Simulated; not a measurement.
# Cu2GeZnS4, LDA +U: a self-consistent calculation at fixed positions

Program: an electronic-structure code (development build), plane waves with its own PAW datasets. The cell is a known structure type with other elements put in, at an estimated volume. It was generated, and needn't be a real material.

## Input

Lengths are in Å, energies in eV and positions fractional. Keys for the starting density, mixing and convergence are left out.

```yaml
crystal:
  lattice:
    - [0.0, 5.380581, 0.0]
    - [5.380581, 0.0, 0.0]
    - [2.69029, 2.69029, -5.296579]
  atoms:
    - { symbol: Cu, position: [0.25, 0.75, 0.5] }
    - { symbol: Cu, position: [0.75, 0.25, 0.5] }
    - { symbol: Ge, position: [0.5, 0.5, 0.0] }
    - { symbol: Zn, position: [0.0, 0.0, 0.0] }
    - { symbol: S, position: [0.3794, 0.3794, 0.7526] }
    - { symbol: S, position: [0.6206, 0.132, 0.2474] }
    - { symbol: S, position: [0.868, 0.868, 0.7526] }
    - { symbol: S, position: [0.132, 0.6206, 0.2474] }
kpoints:
  mp_grid: { grid: [4, 4, 4], shift: [0.0, 0.0, 0.0] }
magnetization:
  spin_polarized: true
scf:
  occupations: { method: fermi_dirac, width: 0.0298 }
hamiltonian:
  pseudopotentials: { kind: paw }
  xc: lda
  hubbard:
    projectors: all-electron-ortho-atomic
    sites: [{ species: Cu, l: d, u_eff: 2.24 }]
    double_counting: amf
basis:
  ecutwfc: 420
```

## Result

- Free energy: -24055.1085 eV per cell, -3006.8886 eV per atom (its zero depends on the PAW datasets)
- Energy extrapolated to zero smearing: -24055.1083 eV per cell
- Valence electrons: 88
- k-points at the start of the run: 13
- Spin: collinear, with every site's spin moment under 0.01 μB

Electrons near each atom are the smooth valence density's integral over a sphere (radii in Å: Cu 1.40, Ge 1.40, Zn 1.40, S 1.32). The spheres may overlap, only waves up to 11 Å⁻¹ are summed, and the values aren't ionic charges.

| Atom | Electrons |
|---|---|
| Cu 1 | 18.75 |
| Cu 2 | 18.75 |
| Ge 3 | 13.25 |
| Zn 4 | 11.48 |
| S 5 | 5.40 |
| S 6 | 5.40 |
| S 7 | 5.40 |
| S 8 | 5.40 |

Long-wave Fourier components of the smooth valence density, as its integral over the cell times exp(-iG·r), in electrons:

| h k l | d, Å | Re | Im |
|---|---|---|---|
| 0 0 1 | 5.297 | -11.7 | 0.00 |
| 0 1 0 | 4.797 | -1.96 | 0.00 |
| 0 1 1 | 4.797 | -1.96 | 0.00 |
| 1 0 0 | 4.797 | -1.96 | 0.00 |
| 1 0 1 | 4.797 | -1.96 | 0.00 |
| 1 -1 0 | 3.805 | -11.9 | 0.00 |
| 1 1 1 | 3.805 | -11.9 | 0.00 |
| 1 1 0 | 3.090 | 47.8 | 10.9 |
| 1 1 2 | 3.090 | 47.8 | -10.9 |
| 1 -1 1 | 3.090 | 47.8 | 10.9 |
| 1 -1 -1 | 3.090 | 47.8 | -10.9 |
| 0 1 2 | 2.952 | -0.83 | 0.00 |
| 0 1 -1 | 2.952 | -0.83 | 0.00 |
| 1 0 2 | 2.952 | -0.83 | 0.00 |

This state isn't known to be the ground state.
